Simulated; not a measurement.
# SmRh3Pb2, PBE: a self-consistent calculation at fixed positions

Program: an electronic-structure code (development build), plane waves with its own PAW datasets. The cell is a known structure type with other elements put in, then strained and with its atoms displaced. It was generated, and needn't be a real material.

## Input

Lengths are in Å, energies in eV and positions fractional. Keys for the starting density, mixing and convergence are left out.

```yaml
crystal:
  lattice:
    - [6.426959, 0.018217, -0.025973]
    - [-3.197703, 5.557874, 0.017142]
    - [-0.014863, 0.002746, 3.706227]
  atoms:
    - { symbol: Sm, position: [0.994838, 0.001314, 0.953383] }
    - { symbol: Rh, position: [0.4556, 0.988488, 0.533034] }
    - { symbol: Rh, position: [0.501646, 0.508092, 0.478427] }
    - { symbol: Rh, position: [0.035911, 0.52587, 0.511174] }
    - { symbol: Pb, position: [0.326137, 0.65242, 0.035548] }
    - { symbol: Pb, position: [0.66162, 0.311287, 0.97321] }
kpoints:
  mp_grid: { grid: [3, 3, 5], shift: [0.0, 0.5, 0.0] }
magnetization:
  spin_polarized: false
scf:
  occupations: { method: fermi_dirac }
  lower_state_search: "off"
hamiltonian:
  pseudopotentials: { kind: paw }
  xc: pbe
basis:
  ecutwfc: 420
```

## Result

- Free energy: -51260.5716 eV per cell, -8543.4286 eV per atom (its zero depends on the PAW datasets)
- Energy extrapolated to zero smearing: -51260.0835 eV per cell
- Valence electrons: 95
- k-points at the start of the run: 23
- Spin: not polarised

Electrons near each atom are the smooth valence density's integral over a sphere (radii in Å: Sm 1.40, Rh 1.40, Pb 1.40). The spheres may overlap, only waves up to 11 Å⁻¹ are summed, and the values aren't ionic charges.

| Atom | Electrons |
|---|---|
| Sm 1 | 13.55 |
| Rh 2 | 16.37 |
| Rh 3 | 16.32 |
| Rh 4 | 16.40 |
| Pb 5 | 12.59 |
| Pb 6 | 12.32 |

Long-wave Fourier components of the smooth valence density, as its integral over the cell times exp(-iG·r), in electrons:

| h k l | d, Å | Re | Im |
|---|---|---|---|
| 1 0 0 | 5.580 | -13.0 | -7.27 |
| 0 1 0 | 5.567 | -12.6 | 2.87 |
| 1 -1 0 | 5.552 | -13.5 | -0.09 |
| 0 0 1 | 3.706 | -9.47 | 4.27 |
| 1 1 0 | 3.222 | 15.1 | 2.38 |
| 2 -1 0 | 3.213 | 12.8 | 8.25 |
| 1 -2 0 | 3.206 | 13.5 | -4.05 |
| 1 0 -1 | 3.096 | 13.5 | 2.65 |
| 1 -1 -1 | 3.094 | 8.24 | 3.86 |
| 0 1 1 | 3.087 | 14.7 | 2.05 |
| 0 1 -1 | 3.083 | 9.90 | -10.2 |
| 1 0 1 | 3.078 | 9.70 | 8.12 |
| 1 -1 1 | 3.072 | 14.0 | 0.00 |
| 2 0 0 | 2.790 | 28.6 | 0.65 |

This state isn't known to be the ground state.
